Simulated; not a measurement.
# AlO3, a composed functional: a self-consistent calculation at fixed positions

Program: an electronic-structure code (development build), plane waves with its own PAW datasets. The system is an isolated atom, molecule or cluster in a periodic box.

## Input

Lengths are in Å, energies in eV and positions fractional. Keys for the starting density, mixing and convergence are left out.

```yaml
crystal:
  lattice:
    - [13.619166, 0.0, 0.0]
    - [0.0, 13.619166, 0.0]
    - [0.0, 0.0, 13.619166]
  atoms:
    - { symbol: Al, position: [0.5, 0.5, 0.5] }
    - { symbol: O, position: [0.571333159, 0.428666841, 0.571333159] }
    - { symbol: O, position: [0.428666841, 0.571333159, 0.571333159] }
    - { symbol: O, position: [0.428666841, 0.428666841, 0.428666841] }
kpoints:
  mp_grid: { grid: [1, 1, 1], shift: [0, 0, 0] }
magnetization:
  spin_polarized: false
scf:
  occupations: { method: fermi_dirac }
hamiltonian:
  pseudopotentials: { kind: paw }
  xc:
    exchange: hjs_pbesol
    correlation: pbesol
    exx: { coeff: 0.314, omega: 0.19 }
basis:
  ecutwfc: 420
```

## Result

- Free energy: -2207.4115 eV per cell, -551.8529 eV per atom (its zero depends on the PAW datasets)
- Valence electrons: 21
- Spin: not polarised

Electrons near each atom are the smooth valence density's integral over a sphere (radii in Å: Al 1.40, O 0.95). The spheres may overlap, only waves up to 11 Å⁻¹ are summed, and the values aren't ionic charges.

| Atom | Electrons |
|---|---|
| Al 1 | 4.43 |
| O 2 | 5.43 |
| O 3 | 5.42 |
| O 4 | 5.43 |

Long-wave Fourier components of the smooth valence density, as its integral over the cell times exp(-iG·r), in electrons:

| h k l | d, Å | Re | Im |
|---|---|---|---|
| 0 0 1 | 13.619 | -18.7 | 2.76 |
| 0 1 0 | 13.619 | -18.7 | -2.74 |
| 1 0 0 | 13.619 | -18.7 | -2.76 |
| 0 1 1 | 9.630 | 15.4 | -0.01 |
| 0 1 -1 | 9.630 | 17.8 | 4.87 |
| 1 0 1 | 9.630 | 15.4 | 0.00 |
| 1 0 -1 | 9.630 | 17.8 | 4.88 |
| 1 1 0 | 9.630 | 17.8 | 4.87 |
| 1 -1 0 | 9.630 | 15.4 | 0.01 |
| 1 1 1 | 7.863 | -13.7 | -0.68 |
| 1 1 -1 | 7.863 | -17.9 | -7.93 |
| 1 -1 1 | 7.863 | -13.7 | 0.68 |
| 1 -1 -1 | 7.863 | -13.7 | -0.70 |
| 0 0 2 | 6.810 | 12.5 | -4.70 |

This state isn't known to be the ground state.
